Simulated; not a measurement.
# Lu6Pb2Fe, LDA: a self-consistent calculation at fixed positions

Program: an electronic-structure code (development build), plane waves with its own PAW datasets. The cell is a known structure type with other elements put in, then strained and with its atoms displaced. It was generated, and needn't be a real material.

## Input

Lengths are in Å, energies in eV and positions fractional. Keys for the starting density, mixing and convergence are left out.

```yaml
crystal:
  lattice:
    - [8.163617, -0.146961, -0.081576]
    - [-4.209081, 7.123237, -0.114314]
    - [-0.04202, -0.092253, 4.072732]
  atoms:
    - { symbol: Lu, position: [0.593646, 0.994611, 0.532519] }
    - { symbol: Lu, position: [0.396077, 0.404029, 0.534939] }
    - { symbol: Lu, position: [0.989901, 0.598868, 0.512447] }
    - { symbol: Pb, position: [0.327799, 0.682733, 0.0264] }
    - { symbol: Pb, position: [0.650959, 0.322553, 0.00528] }
    - { symbol: Lu, position: [0.234705, 0.973728, 0.994582] }
    - { symbol: Lu, position: [0.777501, 0.773883, 0.045537] }
    - { symbol: Lu, position: [0.00133, 0.242137, 0.967906] }
    - { symbol: Fe, position: [0.988958, 0.989571, 0.50358] }
kpoints:
  mp_grid: { grid: [3, 3, 5], shift: [0.5, 0.5, 0.0] }
magnetization:
  spin_polarized: false
scf:
  occupations: { method: fermi_dirac }
  lower_state_search: "off"
hamiltonian:
  pseudopotentials: { kind: paw }
  xc: lda
basis:
  ecutwfc: 420
```

## Result

- Free energy: -114584.4946 eV per cell, -12731.6105 eV per atom (its zero depends on the PAW datasets)
- Energy extrapolated to zero smearing: -114584.3595 eV per cell
- Valence electrons: 194
- k-points at the start of the run: 23
- Spin: not polarised

Electrons near each atom are the smooth valence density's integral over a sphere (radii in Å: Lu 1.40, Pb 1.40, Fe 1.40). The spheres may overlap, only waves up to 11 Å⁻¹ are summed, and the values aren't ionic charges.

| Atom | Electrons |
|---|---|
| Lu 1 | 22.84 |
| Lu 2 | 22.77 |
| Lu 3 | 22.84 |
| Pb 4 | 12.33 |
| Pb 5 | 12.28 |
| Lu 6 | 22.95 |
| Lu 7 | 23.02 |
| Lu 8 | 22.89 |
| Fe 9 | 15.68 |

Long-wave Fourier components of the smooth valence density, as its integral over the cell times exp(-iG·r), in electrons:

| h k l | d, Å | Re | Im |
|---|---|---|---|
| 1 -1 0 | 7.174 | 10.9 | -1.58 |
| 0 1 0 | 7.041 | 17.2 | 5.87 |
| 1 0 0 | 6.949 | 16.8 | 0.01 |
| 1 -2 0 | 4.135 | -16.8 | 5.95 |
| 2 -1 0 | 4.079 | -4.79 | -2.22 |
| 0 0 1 | 4.069 | 5.92 | 7.31 |
| 1 1 0 | 4.005 | -7.96 | 9.85 |
| 0 1 -1 | 3.594 | 2.69 | 0.32 |
| 2 -2 0 | 3.587 | 15.4 | 5.31 |
| 1 0 -1 | 3.575 | 7.52 | -1.85 |
| 1 -1 1 | 3.546 | 3.00 | -5.48 |
| 1 -1 -1 | 3.533 | 10.6 | 2.43 |
| 0 2 0 | 3.520 | 13.7 | 12.8 |
| 2 0 0 | 3.475 | 17.8 | 6.27 |

This state isn't known to be the ground state.
